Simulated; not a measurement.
# CeNi5, PBE: a self-consistent calculation at fixed positions

Program: an electronic-structure code (development build), plane waves with its own PAW datasets. The cell is strained, with displaced atoms. It was generated, and needn't be a real material.

## Input

Lengths are in Å, energies in eV and positions fractional. Keys for the starting density, mixing and convergence are left out.

```yaml
crystal:
  lattice:
    - [4.92377, -0.026606, -0.08889]
    - [-2.484926, 4.327833, -0.035778]
    - [-0.072766, -0.075831, 4.154703]
  atoms:
    - { symbol: Ce, position: [0.026876, 0.004643, 0.987735], spin: 1.0 }
    - { symbol: Ni, position: [0.332989, 0.676222, 0.001877], spin: 2.0 }
    - { symbol: Ni, position: [0.685004, 0.315771, 0.018553], spin: 2.0 }
    - { symbol: Ni, position: [0.507173, 0.029861, 0.493968], spin: 2.0 }
    - { symbol: Ni, position: [0.489037, 0.473694, 0.477164], spin: 2.0 }
    - { symbol: Ni, position: [0.984986, 0.487014, 0.499898], spin: 2.0 }
kpoints:
  mp_grid: { grid: [4, 4, 4], shift: [0.0, 0.5, 0.0] }
magnetization:
  spin_polarized: true
scf:
  occupations: { method: gaussian, width: 0.2421 }
hamiltonian:
  pseudopotentials: { kind: paw }
  xc: pbe
basis:
  ecutwfc: 420
```

## Result

- Free energy: -35775.7417 eV per cell, -5962.6236 eV per atom (its zero depends on the PAW datasets)
- Energy extrapolated to zero smearing: -35775.6266 eV per cell
- Valence electrons: 102
- k-points at the start of the run: 32
- Spin: collinear
- Total spin moment of the cell: about 0.3 μB

Electrons near each atom are the smooth valence density's integral over a sphere (radii in Å: Ce 1.40, Ni 1.38). The spheres may overlap, only waves up to 11 Å⁻¹ are summed, and the values aren't ionic charges. The spin moments are the program's own, from other spheres that don't overlap.

| Atom | Electrons | Spin moment, μB |
|---|---|---|
| Ce 1 | 9.37 | -0.12 |
| Ni 2 | 17.71 | 0.08 |
| Ni 3 | 17.85 | 0.08 |
| Ni 4 | 17.85 | 0.12 |
| Ni 5 | 17.78 | 0.12 |
| Ni 6 | 17.84 | 0.12 |

Long-wave Fourier components of the smooth valence density, as its integral over the cell times exp(-iG·r), in electrons:

| h k l | d, Å | Re | Im |
|---|---|---|---|
| 0 1 0 | 4.312 | -21.6 | -7.30 |
| 1 -1 0 | 4.296 | -27.5 | -3.36 |
| 1 0 0 | 4.253 | -22.4 | 0.64 |
| 0 0 1 | 4.151 | -8.29 | -4.24 |
| 0 1 -1 | 3.047 | 8.40 | 3.07 |
| 1 0 -1 | 3.046 | 4.65 | -4.71 |
| 1 -1 -1 | 3.004 | 2.65 | 4.13 |
| 1 -1 1 | 2.966 | 0.09 | 4.29 |
| 0 1 1 | 2.936 | 4.63 | 7.93 |
| 1 0 1 | 2.900 | 6.76 | 2.35 |
| 1 -2 0 | 2.495 | 15.5 | -4.53 |
| 1 1 0 | 2.470 | 15.2 | 2.16 |
| 2 -1 0 | 2.461 | 14.2 | -3.96 |
| 1 1 -1 | 2.171 | 34.8 | -1.88 |

This state isn't known to be the ground state. An open f shell has many self-consistent states, and a run often ends in a higher one.
